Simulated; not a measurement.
# BeSe, r2SCAN: a self-consistent calculation at fixed positions

Program: an electronic-structure code (development build), plane waves with its own PAW datasets. The cell is a known structure type with other elements put in, at an estimated volume. It was generated, and needn't be a real material.

## Input

Lengths are in Å, energies in eV and positions fractional. Keys for the starting density, mixing and convergence are left out.

```yaml
crystal:
  lattice:
    - [0.0, 2.526268, 2.526268]
    - [2.526268, 0.0, 2.526268]
    - [2.526268, 2.526268, 0.0]
  atoms:
    - { symbol: Be, position: [0.0, 0.0, 0.0] }
    - { symbol: Se, position: [0.25, 0.25, 0.25] }
kpoints:
  mp_grid: { grid: [6, 6, 6], shift: [0.0, 0.0, 0.0] }
magnetization:
  spin_polarized: false
scf:
  occupations: { method: fermi_dirac }
  lower_state_search: "off"
hamiltonian:
  pseudopotentials: { kind: paw }
  xc: r2scan
basis:
  ecutwfc: 500
```

## Result

- Free energy: -5573.2997 eV per cell, -2786.6498 eV per atom (its zero depends on the PAW datasets)
- Energy extrapolated to zero smearing: -5573.2997 eV per cell
- Valence electrons: 18
- k-points at the start of the run: 16
- Spin: not polarised

Electrons near each atom are the smooth valence density's integral over a sphere (radii in Å: Be 1.31, Se 1.40). The spheres may overlap, only waves up to 11 Å⁻¹ are summed, and the values aren't ionic charges.

| Atom | Electrons |
|---|---|
| Be 1 | 2.28 |
| Se 2 | 15.39 |

Long-wave Fourier components of the smooth valence density, as its integral over the cell times exp(-iG·r), in electrons:

| h k l | d, Å | Re | Im |
|---|---|---|---|
| 0 1 0 | 2.917 | 0.52 | -10.8 |
| 1 0 0 | 2.917 | 0.52 | -10.8 |
| 1 1 1 | 2.917 | 0.52 | 10.8 |
| 0 0 1 | 2.917 | 0.52 | -10.8 |
| 0 1 1 | 2.526 | -9.35 | 0.00 |
| 1 0 1 | 2.526 | -9.35 | 0.00 |
| 1 1 0 | 2.526 | -9.35 | 0.00 |
| 1 2 1 | 1.786 | 6.86 | 0.00 |
| 1 -1 0 | 1.786 | 6.86 | 0.00 |
| 2 1 1 | 1.786 | 6.86 | 0.00 |
| 0 1 -1 | 1.786 | 6.86 | 0.00 |
| 1 0 -1 | 1.786 | 6.86 | 0.00 |
| 1 1 2 | 1.786 | 6.86 | 0.00 |
| 0 2 1 | 1.523 | -0.12 | 5.65 |

This state isn't known to be the ground state.
